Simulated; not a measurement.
# IrCe2In8Ge, a composed functional: a self-consistent calculation at fixed positions

Program: an electronic-structure code (development build), plane waves with its own PAW datasets. The cell is a crystal's, with a point defect. It was generated, and needn't be a real material.

## Input

Lengths are in Å, energies in eV and positions fractional. Keys for the starting density, mixing and convergence are left out.

```yaml
crystal:
  lattice:
    - [4.687418, -0.037052, 0.025531]
    - [-0.037052, 4.652587, -0.018854]
    - [0.066655, -0.049225, 12.278978]
  atoms:
    - { symbol: Ir, position: [0.998403, 0.00541, 0.491494] }
    - { symbol: Ce, position: [0.001775, 0.022544, 0.794208] }
    - { symbol: Ce, position: [0.011719, 0.033182, 0.175407] }
    - { symbol: In, position: [0.483376, 0.957214, 0.005846] }
    - { symbol: In, position: [0.029812, 0.521431, 0.99837] }
    - { symbol: In, position: [0.98901, 0.484427, 0.627711] }
    - { symbol: In, position: [0.506763, 0.999019, 0.618378] }
    - { symbol: In, position: [0.012614, 0.509404, 0.358338] }
    - { symbol: In, position: [0.497253, 0.98137, 0.371916] }
    - { symbol: In, position: [0.498483, 0.487128, 0.800437] }
    - { symbol: In, position: [0.533998, 0.51583, 0.190073] }
    - { symbol: Ge, position: [0.538794, 0.563916, 0.617651] }
kpoints:
  mp_grid: { grid: [4, 4, 2], shift: [0.0, 0.5, 0.0] }
magnetization:
  spin_polarized: false
scf:
  occupations: { method: gaussian, width: 0.2453 }
  lower_state_search: "off"
hamiltonian:
  pseudopotentials: { kind: paw }
  xc: { exchange: { rpw86: 0.54, slater: 0.46 }, correlation: pbe }
basis:
  ecutwfc: 420
```

## Result

- Free energy: -73323.7034 eV per cell, -6110.3086 eV per atom (its zero depends on the PAW datasets)
- Energy extrapolated to zero smearing: -73323.5026 eV per cell
- Valence electrons: 159
- k-points at the start of the run: 16
- Spin: not polarised

Electrons near each atom are the smooth valence density's integral over a sphere (radii in Å: Ir 1.40, Ce 1.40, In 1.40, Ge 1.40). The spheres may overlap, only waves up to 11 Å⁻¹ are summed, and the values aren't ionic charges.

| Atom | Electrons |
|---|---|
| Ir 1 | 15.92 |
| Ce 2 | 9.40 |
| Ce 3 | 9.40 |
| In 4 | 11.50 |
| In 5 | 11.50 |
| In 6 | 12.00 |
| In 7 | 12.16 |
| In 8 | 11.51 |
| In 9 | 11.53 |
| In 10 | 11.74 |
| In 11 | 11.53 |
| Ge 12 | 14.16 |

Long-wave Fourier components of the smooth valence density, as its integral over the cell times exp(-iG·r), in electrons:

| h k l | d, Å | Re | Im |
|---|---|---|---|
| 0 0 1 | 12.278 | -19.2 | 7.70 |
| 0 0 2 | 6.139 | 5.55 | -15.3 |
| 1 0 0 | 4.687 | -2.37 | 1.57 |
| 0 1 0 | 4.652 | -2.32 | 6.41 |
| 1 0 1 | 4.394 | -6.92 | -12.5 |
| 1 0 -1 | 4.363 | -3.40 | 3.07 |
| 0 1 -1 | 4.362 | -8.18 | 7.32 |
| 0 1 1 | 4.339 | -7.68 | -8.06 |
| 0 0 3 | 4.093 | 13.1 | 4.44 |
| 1 0 2 | 3.745 | 18.4 | 8.27 |
| 0 1 -2 | 3.722 | 15.6 | -4.78 |
| 1 0 -2 | 3.706 | 7.55 | -14.3 |
| 0 1 2 | 3.694 | 20.5 | 14.5 |
| 1 -1 0 | 3.328 | -1.20 | 5.39 |

This state isn't known to be the ground state.
